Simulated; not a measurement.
# Cs2NiVCl6, PBE +U: a self-consistent calculation at fixed positions

Program: an electronic-structure code (development build), plane waves with its own PAW datasets. The cell is a known structure type with other elements put in, then strained and with its atoms displaced. It was generated, and needn't be a real material.

## Input

Lengths are in Å, energies in eV and positions fractional. Keys for the starting density, mixing and convergence are left out.

```yaml
crystal:
  lattice:
    - [-0.022098, 5.244366, 5.116366]
    - [5.350898, -0.027121, 5.121389]
    - [5.233705, 5.132196, 0.090073]
  atoms:
    - { symbol: Cs, position: [0.247617, 0.2419, 0.255154] }
    - { symbol: Cs, position: [0.767813, 0.749125, 0.746357] }
    - { symbol: Ni, position: [0.507201, 0.482957, 0.502841], spin: 2.0 }
    - { symbol: V, position: [0.01604, 0.98531, 0.006036], spin: 2.0 }
    - { symbol: Cl, position: [0.233213, 0.777129, 0.764629] }
    - { symbol: Cl, position: [0.763881, 0.24289, 0.764556] }
    - { symbol: Cl, position: [0.772057, 0.226542, 0.234725] }
    - { symbol: Cl, position: [0.223257, 0.762508, 0.232935] }
    - { symbol: Cl, position: [0.791187, 0.765742, 0.223427] }
    - { symbol: Cl, position: [0.222559, 0.235448, 0.769565] }
kpoints:
  mp_grid: { grid: [3, 3, 3], shift: [0.5, 0.5, 0.0] }
magnetization:
  spin_polarized: true
scf:
  occupations: { method: fermi_dirac }
hamiltonian:
  pseudopotentials: { kind: paw }
  xc: pbe
  hubbard:
    projectors: all-electron-ortho-atomic
    sites:
      - { species: Ni, l: d, u_eff: 4.67 }
      - { species: V, l: d, u_eff: 5.1 }
      - { species: Cl, l: p, u_eff: 0.0 }
    v: [{ species: [Ni, Cl], l: [d, p], v: 0.65, r_cut: 3.239 }]
basis:
  ecutwfc: 420
```

## Result

- Free energy: -26579.5967 eV per cell, -2657.9597 eV per atom (its zero depends on the PAW datasets)
- Energy extrapolated to zero smearing: -26579.5965 eV per cell
- Valence electrons: 91
- k-points at the start of the run: 14
- Spin: collinear
- Total spin moment of the cell: about 3.0 μB

Electrons near each atom are the smooth valence density's integral over a sphere (radii in Å: Cs 1.40, Ni 1.38, V 1.40, Cl 1.28). The spheres may overlap, only waves up to 11 Å⁻¹ are summed, and the values aren't ionic charges. The spin moments are the program's own, from other spheres that don't overlap.

| Atom | Electrons | Spin moment, μB |
|---|---|---|
| Cs 1 | 6.68 | 0.00 |
| Cs 2 | 6.68 | 0.00 |
| Ni 3 | 16.83 | 0.96 |
| V 4 | 12.11 | 1.73 |
| Cl 5 | 6.25 | -0.01 |
| Cl 6 | 6.22 | -0.01 |
| Cl 7 | 6.23 | -0.01 |
| Cl 8 | 6.29 | -0.01 |
| Cl 9 | 6.29 | -0.01 |
| Cl 10 | 6.27 | -0.01 |

Long-wave Fourier components of the smooth valence density, as its integral over the cell times exp(-iG·r), in electrons:

| h k l | d, Å | Re | Im |
|---|---|---|---|
| 0 1 0 | 6.047 | -1.20 | -0.83 |
| 1 0 0 | 6.041 | 1.02 | -0.43 |
| 1 1 1 | 6.011 | -0.59 | -1.22 |
| 0 0 1 | 5.871 | -1.70 | -0.04 |
| 0 1 1 | 5.301 | 26.3 | 1.96 |
| 1 0 1 | 5.200 | 26.2 | -2.83 |
| 1 1 0 | 5.073 | 26.5 | 1.60 |
| 1 -1 0 | 3.763 | 23.7 | -5.60 |
| 1 2 1 | 3.700 | 23.8 | 3.40 |
| 1 1 2 | 3.663 | 23.7 | -0.82 |
| 2 1 1 | 3.662 | 24.2 | -2.44 |
| 1 0 -1 | 3.631 | 23.9 | -0.35 |
| 0 1 -1 | 3.601 | 23.2 | 3.66 |
| 0 2 1 | 3.213 | -7.94 | -1.40 |

This state isn't known to be the ground state.
